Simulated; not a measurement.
# Sb3PtHf2, r2SCAN: a self-consistent calculation at fixed positions

Program: an electronic-structure code (development build), plane waves with its own PAW datasets. The cell is a known structure type with other elements put in, at an estimated volume. It was generated, and needn't be a real material.

## Input

Lengths are in Å, energies in eV and positions fractional. Keys for the starting density, mixing and convergence are left out.

```yaml
crystal:
  lattice:
    - [3.939211, 0.0, 0.0]
    - [0.0, 3.939211, 0.0]
    - [0.0, 0.0, 8.633297]
  atoms:
    - { symbol: Sb, position: [0.5, 0.5, 0.0] }
    - { symbol: Pt, position: [0.0, 0.0, 0.0] }
    - { symbol: Hf, position: [0.0, 0.5, 0.734] }
    - { symbol: Hf, position: [0.5, 0.0, 0.266] }
    - { symbol: Sb, position: [0.0, 0.5, 0.382] }
    - { symbol: Sb, position: [0.5, 0.0, 0.618] }
kpoints:
  mp_grid: { grid: [5, 5, 2], shift: [0.0, 0.0, 0.0] }
magnetization:
  spin_polarized: false
scf:
  occupations: { method: cold, width: 0.0559 }
  lower_state_search: "off"
hamiltonian:
  pseudopotentials: { kind: paw }
  xc: r2scan
basis:
  ecutwfc: 500
```

## Result

- Free energy: -63503.6070 eV per cell, -10583.9345 eV per atom (its zero depends on the PAW datasets)
- Energy extrapolated to zero smearing: -63503.6053 eV per cell
- Valence electrons: 115
- k-points at the start of the run: 12
- Spin: not polarised

Electrons near each atom are the smooth valence density's integral over a sphere (radii in Å: Sb 1.40, Pt 1.40, Hf 1.40). The spheres may overlap, only waves up to 11 Å⁻¹ are summed, and the values aren't ionic charges.

| Atom | Electrons |
|---|---|
| Sb 1 | 13.29 |
| Pt 2 | 17.07 |
| Hf 3 | 23.86 |
| Hf 4 | 23.86 |
| Sb 5 | 13.27 |
| Sb 6 | 13.27 |

Long-wave Fourier components of the smooth valence density, as its integral over the cell times exp(-iG·r), in electrons:

| h k l | d, Å | Re | Im |
|---|---|---|---|
| 0 0 1 | 8.633 | 5.32 | 0.00 |
| 0 0 2 | 4.317 | -13.7 | 0.00 |
| 0 1 0 | 3.939 | 2.55 | 0.00 |
| 1 0 0 | 3.939 | 2.55 | 0.00 |
| 0 1 1 | 3.584 | 2.43 | -24.5 |
| 0 1 -1 | 3.584 | 2.43 | 24.5 |
| 1 0 1 | 3.584 | 2.43 | 24.5 |
| 1 0 -1 | 3.584 | 2.43 | -24.5 |
| 0 1 2 | 2.910 | 1.96 | -10.5 |
| 0 1 -2 | 2.910 | 1.96 | 10.5 |
| 1 0 2 | 2.910 | 1.96 | 10.5 |
| 1 0 -2 | 2.910 | 1.96 | -10.5 |
| 0 0 3 | 2.878 | 39.5 | 0.00 |
| 1 1 0 | 2.785 | -31.1 | 0.00 |

This state isn't known to be the ground state.
